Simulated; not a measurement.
# Li4O8W2, a composed functional: a self-consistent calculation at fixed positions

Program: an electronic-structure code (development build), plane waves with its own PAW datasets. The cell is disordered. It was generated, and needn't be a real material.

## Input

Lengths are in Å, energies in eV and positions fractional. Keys for the starting density, mixing and convergence are left out.

```yaml
crystal:
  lattice:
    - [5.675223, 0.383943, 0.729778]
    - [0.425922, 5.949175, -0.622003]
    - [-0.414148, -0.713109, 4.535703]
  atoms:
    - { symbol: Li, position: [0.550727, 0.108531, 0.581559] }
    - { symbol: Li, position: [0.116154, 0.168941, 0.734981] }
    - { symbol: Li, position: [0.398155, 0.434575, 0.073328] }
    - { symbol: Li, position: [0.286385, 0.742872, 0.627856] }
    - { symbol: O, position: [0.094269, 0.15687, 0.269756] }
    - { symbol: O, position: [0.080785, 0.664678, 0.10603] }
    - { symbol: O, position: [0.977049, 0.521625, 0.770623] }
    - { symbol: O, position: [0.837592, 0.275054, 0.485087] }
    - { symbol: O, position: [0.123965, 0.445412, 0.421268] }
    - { symbol: O, position: [0.293381, 0.84768, 0.161782] }
    - { symbol: O, position: [0.73585, 0.400276, 0.853665] }
    - { symbol: O, position: [0.390881, 0.109083, 0.171823] }
    - { symbol: W, position: [0.746975, 0.643004, 0.39802] }
    - { symbol: W, position: [0.807412, 0.954705, 0.003032] }
kpoints:
  mp_grid: { grid: [3, 3, 4], shift: [0.0, 0.5, 0.5] }
magnetization:
  spin_polarized: false
scf:
  occupations: { method: gaussian, width: 0.0169 }
  lower_state_search: "off"
hamiltonian:
  pseudopotentials: { kind: paw }
  xc: { exchange: r2scan, correlation: pbe }
basis:
  ecutwfc: 500
```

## Result

- Free energy: -26128.4415 eV per cell, -1866.3172 eV per atom (its zero depends on the PAW datasets)
- Energy extrapolated to zero smearing: -26128.4411 eV per cell
- Valence electrons: 88
- k-points at the start of the run: 18
- Spin: not polarised

Electrons near each atom are the smooth valence density's integral over a sphere (radii in Å: Li 1.40, O 0.95, W 1.40). The spheres may overlap, only waves up to 11 Å⁻¹ are summed, and the values aren't ionic charges.

| Atom | Electrons |
|---|---|
| Li 1 | 3.00 |
| Li 2 | 2.85 |
| Li 3 | 3.04 |
| Li 4 | 2.75 |
| O 5 | 5.54 |
| O 6 | 5.57 |
| O 7 | 5.52 |
| O 8 | 5.60 |
| O 9 | 5.56 |
| O 10 | 5.46 |
| O 11 | 5.55 |
| O 12 | 5.56 |
| W 13 | 11.95 |
| W 14 | 11.93 |

Long-wave Fourier components of the smooth valence density, as its integral over the cell times exp(-iG·r), in electrons:

| h k l | d, Å | Re | Im |
|---|---|---|---|
| 0 1 0 | 5.734 | -3.63 | 1.43 |
| 1 0 0 | 5.680 | 15.9 | 10.0 |
| 0 0 1 | 4.441 | 2.89 | -13.5 |
| 1 1 0 | 4.339 | -9.76 | -4.11 |
| 0 1 -1 | 4.078 | 8.75 | 11.9 |
| 1 -1 0 | 3.788 | -6.53 | -3.35 |
| 1 0 1 | 3.607 | -10.8 | -1.10 |
| 1 0 -1 | 3.400 | 7.95 | -3.85 |
| 1 1 -1 | 3.378 | 8.93 | 8.83 |
| 1 -1 1 | 3.252 | -0.18 | -9.52 |
| 0 1 1 | 3.130 | 14.2 | -1.48 |
| 1 1 1 | 2.887 | 4.29 | 16.4 |
| 0 2 0 | 2.867 | 3.39 | -5.67 |
| 2 0 0 | 2.840 | -12.2 | 2.59 |

This state isn't known to be the ground state.
